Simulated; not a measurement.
# Ta2B4, r2SCAN: a self-consistent calculation at fixed positions

Program: an electronic-structure code (development build), plane waves with its own PAW datasets. The cell is a known structure type with other elements put in, at an estimated volume, with no exact symmetry. It was generated, and needn't be a real material.

## Input

Lengths are in Å, energies in eV and positions fractional. Keys for the starting density, mixing and convergence are left out.

```yaml
crystal:
  lattice:
    - [4.73495516, 2.72439488, -0.01246431]
    - [-1.5920493, 2.74817886, -0.01343246]
    - [0.00050352, -0.01586031, 3.28623293]
  atoms:
    - { symbol: Ta, position: [0.998023, 0.986871, 0.019129] }
    - { symbol: Ta, position: [0.499568, 0.497653, 0.994239] }
    - { symbol: B, position: [0.162304, 0.491623, 0.500766] }
    - { symbol: B, position: [0.670069, 0.000412, 0.489377] }
    - { symbol: B, position: [0.330354, 0.979479, 0.501126] }
    - { symbol: B, position: [0.831661, 0.495593, 0.507711] }
kpoints:
  mp_grid: { grid: [4, 6, 6], shift: [0.5, 0.0, 0.0] }
magnetization:
  spin_polarized: false
scf:
  occupations: { method: fermi_dirac }
  lower_state_search: "off"
hamiltonian:
  pseudopotentials: { kind: paw }
  xc: r2scan
basis:
  ecutwfc: 500
```

## Result

- Free energy: -20518.7408 eV per cell, -3419.7901 eV per atom (its zero depends on the PAW datasets)
- Energy extrapolated to zero smearing: -20518.7061 eV per cell
- Valence electrons: 38
- k-points at the start of the run: 72
- Spin: not polarised

Electrons near each atom are the smooth valence density's integral over a sphere (radii in Å: Ta 1.40, B 1.15). The spheres may overlap, only waves up to 11 Å⁻¹ are summed, and the values aren't ionic charges.

| Atom | Electrons |
|---|---|
| Ta 1 | 11.54 |
| Ta 2 | 11.51 |
| B 3 | 3.33 |
| B 4 | 3.32 |
| B 5 | 3.30 |
| B 6 | 3.36 |

Long-wave Fourier components of the smooth valence density, as the integral over the cell of the density times exp(-iG·r), in electrons:

| h k l | d, Å | Re | Im |
|---|---|---|---|
| 1 0 0 | 5.463 | 0.12 | 0.15 |
| 0 0 1 | 3.286 | 8.26 | -0.64 |
| 0 1 0 | 3.176 | -0.03 | 0.56 |
| 1 0 -1 | 2.822 | -0.16 | 0.95 |
| 1 0 1 | 2.810 | -0.07 | -0.88 |
| 1 -1 0 | 2.749 | 9.21 | -0.37 |
| 1 1 0 | 2.742 | 9.42 | 0.52 |
| 2 0 0 | 2.731 | 9.18 | 0.14 |
| 0 1 -1 | 2.293 | -0.07 | 1.08 |
| 0 1 1 | 2.274 | 0.02 | -0.55 |
| 1 1 -1 | 2.115 | 8.72 | 0.82 |
| 1 -1 1 | 2.114 | 9.02 | -0.69 |
| 2 0 -1 | 2.105 | 8.91 | 0.45 |
| 1 -1 -1 | 2.103 | 8.82 | -0.05 |

This state isn't known to be the ground state.
